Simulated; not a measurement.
# GaRb2Cl4O2, a composed functional: a self-consistent calculation at fixed positions

Program: an electronic-structure code (development build), plane waves with its own PAW datasets. The cell is a known structure type with other elements put in, at an estimated volume. It was generated, and needn't be a real material.

## Input

Lengths are in Å, energies in eV and positions fractional. Keys for the starting density, mixing and convergence are left out.

```yaml
crystal:
  lattice:
    - [5.590926, 3.700434, 0.0]
    - [5.590926, -3.700434, 0.0]
    - [0.467274, 0.0, -5.385325]
  atoms:
    - { symbol: Ga, position: [0.5, 0.5, 0.5] }
    - { symbol: Rb, position: [0.84529, 0.84529, 0.79081] }
    - { symbol: Rb, position: [0.15471, 0.15471, 0.20919] }
    - { symbol: Cl, position: [0.86646, 0.35472, 0.72418] }
    - { symbol: Cl, position: [0.64528, 0.13354, 0.27582] }
    - { symbol: Cl, position: [0.13354, 0.64528, 0.27582] }
    - { symbol: Cl, position: [0.35472, 0.86646, 0.72418] }
    - { symbol: O, position: [0.3844, 0.3844, 0.7323] }
    - { symbol: O, position: [0.6156, 0.6156, 0.2677] }
kpoints:
  mp_grid: { grid: [3, 3, 4], shift: [0.0, 0.0, 0.0] }
magnetization:
  spin_polarized: false
scf:
  occupations: { method: fermi_dirac }
  lower_state_search: "off"
hamiltonian:
  pseudopotentials: { kind: paw }
  xc: { exchange: { rpbe: 0.11, slater: 0.89 }, correlation: pbe }
basis:
  ecutwfc: 420
```

## Result

- Free energy: -15204.4628 eV per cell, -1689.3848 eV per atom (its zero depends on the PAW datasets)
- Energy extrapolated to zero smearing: -15204.2072 eV per cell
- Valence electrons: 71
- k-points at the start of the run: 14
- Spin: not polarised

Electrons near each atom are the smooth valence density's integral over a sphere (radii in Å: Ga 1.40, Rb 1.40, Cl 1.28, O 0.95). The spheres may overlap, only waves up to 11 Å⁻¹ are summed, and the values aren't ionic charges.

| Atom | Electrons |
|---|---|
| Ga 1 | 13.19 |
| Rb 2 | 7.44 |
| Rb 3 | 7.44 |
| Cl 4 | 6.04 |
| Cl 5 | 6.04 |
| Cl 6 | 6.04 |
| Cl 7 | 6.04 |
| O 8 | 5.40 |
| O 9 | 5.40 |

Long-wave Fourier components of the smooth valence density, as its integral over the cell times exp(-iG·r), in electrons:

| h k l | d, Å | Re | Im |
|---|---|---|---|
| 1 0 0 | 6.165 | -11.2 | 0.00 |
| 0 1 0 | 6.165 | -11.2 | 0.00 |
| 1 1 0 | 5.570 | 11.7 | 0.00 |
| 0 0 1 | 5.385 | -12.6 | 0.00 |
| 0 1 1 | 4.155 | 10.7 | 0.00 |
| 1 0 1 | 4.155 | 10.7 | 0.00 |
| 1 1 1 | 4.051 | -13.6 | 0.00 |
| 0 1 -1 | 3.963 | 14.1 | 0.00 |
| 1 0 -1 | 3.963 | 14.1 | 0.00 |
| 1 1 -1 | 3.715 | -9.51 | 0.00 |
| 1 -1 0 | 3.700 | 12.5 | 0.00 |
| 2 1 0 | 3.319 | -13.4 | 0.00 |
| 1 2 0 | 3.319 | -13.4 | 0.00 |
| 2 0 0 | 3.082 | 4.39 | 0.00 |

This state isn't known to be the ground state.
